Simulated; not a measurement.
# Sc2Si4Lu2Ge2Te2, r2SCAN: a self-consistent calculation at fixed positions

Program: an electronic-structure code (development build), plane waves with its own PAW datasets. The cell is a stack of two films. It was generated, and needn't be a real material.

## Input

Lengths are in Å, energies in eV and positions fractional. Keys for the starting density, mixing and convergence are left out.

```yaml
crystal:
  lattice:
    - [4.199044, -0.072352, -0.033039]
    - [-0.070388, 3.845206, -0.041253]
    - [-0.133411, -0.171225, 16.583246]
  atoms:
    - { symbol: Sc, position: [0.663224, 0.512964, 0.143487] }
    - { symbol: Sc, position: [0.664163, 0.979455, 0.329407] }
    - { symbol: Si, position: [0.191452, 0.969102, 0.087114] }
    - { symbol: Si, position: [0.156279, 0.50196, 0.261767] }
    - { symbol: Si, position: [0.137606, 0.520306, 0.02292] }
    - { symbol: Si, position: [0.174299, 0.00196, 0.209223] }
    - { symbol: Lu, position: [0.553477, 0.332306, 0.540243] }
    - { symbol: Lu, position: [0.57701, 0.340443, 0.835742] }
    - { symbol: Ge, position: [0.012656, 0.312299, 0.677005] }
    - { symbol: Ge, position: [0.568448, 0.806689, 0.684465] }
    - { symbol: Te, position: [0.057789, 0.768912, 0.907998] }
    - { symbol: Te, position: [0.137899, 0.824541, 0.455734] }
kpoints:
  mp_grid: { grid: [4, 5, 1], shift: [0.5, 0.0, 0.0] }
magnetization:
  spin_polarized: false
scf:
  occupations: { method: fermi_dirac }
  lower_state_search: "off"
hamiltonian:
  pseudopotentials: { kind: paw }
  xc: r2scan
basis:
  ecutwfc: 500
```

## Result

- Free energy: -58922.3012 eV per cell, -4910.1918 eV per atom (its zero depends on the PAW datasets)
- Energy extrapolated to zero smearing: -58922.2014 eV per cell
- Valence electrons: 148
- k-points at the start of the run: 10
- Spin: not polarised

Electrons near each atom are the smooth valence density's integral over a sphere (radii in Å: Sc 1.40, Si 1.40, Lu 1.40, Ge 1.40, Te 1.40). The spheres may overlap, only waves up to 11 Å⁻¹ are summed, and the values aren't ionic charges.

| Atom | Electrons |
|---|---|
| Sc 1 | 9.51 |
| Sc 2 | 9.41 |
| Si 3 | 4.10 |
| Si 4 | 3.83 |
| Si 5 | 4.11 |
| Si 6 | 4.25 |
| Lu 7 | 22.80 |
| Lu 8 | 22.80 |
| Ge 9 | 12.82 |
| Ge 10 | 12.88 |
| Te 11 | 14.51 |
| Te 12 | 14.26 |

Long-wave Fourier components of the smooth valence density, as its integral over the cell times exp(-iG·r), in electrons:

| h k l | d, Å | Re | Im |
|---|---|---|---|
| 0 0 1 | 16.579 | -15.5 | 28.6 |
| 0 0 2 | 8.289 | 1.53 | 3.77 |
| 0 0 3 | 5.526 | -23.2 | 10.4 |
| 1 0 0 | 4.197 | -20.7 | 12.8 |
| 0 0 4 | 4.145 | -13.5 | 2.38 |
| 1 0 -1 | 4.084 | 18.4 | 10.7 |
| 1 0 1 | 4.052 | 4.77 | -11.4 |
| 0 1 0 | 3.843 | -14.0 | -9.30 |
| 1 0 -2 | 3.769 | 0.96 | -19.5 |
| 0 1 -1 | 3.761 | -23.2 | 21.8 |
| 0 1 1 | 3.726 | 8.59 | -4.93 |
| 1 0 2 | 3.720 | 9.65 | -9.00 |
| 0 1 -2 | 3.515 | 7.59 | -6.05 |
| 0 1 2 | 3.458 | -10.5 | 14.9 |

This state isn't known to be the ground state.
